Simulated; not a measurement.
# Al2F10Mn2, PBE: a self-consistent calculation at fixed positions

Program: an electronic-structure code (development build), plane waves with its own PAW datasets. The cell matches entry 1533057 of the Crystallography Open Database, at 0.972 times its volume per atom.

## Input

Lengths are in Å, energies in eV and positions fractional. Keys for the starting density, mixing and convergence are left out.

```yaml
crystal:
  lattice:
    - [-9.450355, 0.0, 0.0]
    - [0.0, 0.0, 3.54636]
    - [0.0, 4.878721, 1.77318]
  atoms:
    - { symbol: Al, position: [0.75, 0.818, 0.408] }
    - { symbol: Al, position: [0.25, 0.226, 0.592] }
    - { symbol: F, position: [0.885, 0.721, 0.658] }
    - { symbol: F, position: [0.115, 0.379, 0.342] }
    - { symbol: F, position: [0.615, 0.721, 0.658] }
    - { symbol: F, position: [0.385, 0.379, 0.342] }
    - { symbol: F, position: [0.75, 0.286, 0.392] }
    - { symbol: F, position: [0.25, 0.678, 0.608] }
    - { symbol: F, position: [0.888, 0.938, 0.124] }
    - { symbol: F, position: [0.112, 0.062, 0.876] }
    - { symbol: F, position: [0.612, 0.938, 0.124] }
    - { symbol: F, position: [0.388, 0.062, 0.876] }
    - { symbol: Mn, position: [0.0, 0.499, 0.0] }
    - { symbol: Mn, position: [0.5, 0.499, 0.0] }
kpoints:
  mp_grid: { grid: [2, 5, 4], shift: [0.0, 0.0, 0.5] }
magnetization:
  spin_polarized: false
scf:
  occupations: { method: fermi_dirac }
  lower_state_search: "off"
hamiltonian:
  pseudopotentials: { kind: paw }
  xc: pbe
basis:
  ecutwfc: 420
```

## Result

- Free energy: -16963.4794 eV per cell, -1211.6771 eV per atom (its zero depends on the PAW datasets)
- Energy extrapolated to zero smearing: -16963.2253 eV per cell
- Valence electrons: 106
- k-points at the start of the run: 20
- Spin: not polarised

Electrons near each atom are the smooth valence density's integral over a sphere (radii in Å: Al 1.40, F 0.96, Mn 1.40). The spheres may overlap, only waves up to 11 Å⁻¹ are summed, and the values aren't ionic charges.

| Atom | Electrons |
|---|---|
| Al 1 | 4.87 |
| Al 2 | 4.87 |
| F 3 | 6.78 |
| F 4 | 6.78 |
| F 5 | 6.78 |
| F 6 | 6.78 |
| F 7 | 6.86 |
| F 8 | 6.86 |
| F 9 | 6.73 |
| F 10 | 6.73 |
| F 11 | 6.73 |
| F 12 | 6.73 |
| Mn 13 | 14.31 |
| Mn 14 | 14.31 |

Long-wave Fourier components of the smooth valence density, as its integral over the cell times exp(-iG·r), in electrons:

| h k l | d, Å | Re | Im |
|---|---|---|---|
| 0 0 1 | 4.879 | 17.1 | 0.00 |
| 2 0 0 | 4.725 | 17.0 | 0.00 |
| 1 0 1 | 4.335 | 6.43 | 0.00 |
| 1 0 -1 | 4.335 | -6.43 | 0.00 |
| 2 0 1 | 3.394 | 33.0 | 0.00 |
| 2 0 -1 | 3.394 | 33.0 | 0.00 |
| 0 1 0 | 3.333 | -14.5 | 2.75 |
| 0 1 1 | 3.333 | -14.5 | 2.75 |
| 1 1 0 | 3.143 | -8.26 | 5.46 |
| 1 1 1 | 3.143 | 8.26 | -5.46 |
| 1 -1 0 | 3.143 | 8.26 | 5.46 |
| 1 -1 -1 | 3.143 | -8.26 | -5.46 |
| 2 1 0 | 2.724 | -14.3 | 0.67 |
| 2 1 1 | 2.724 | -14.3 | 0.67 |

This state isn't known to be the ground state.
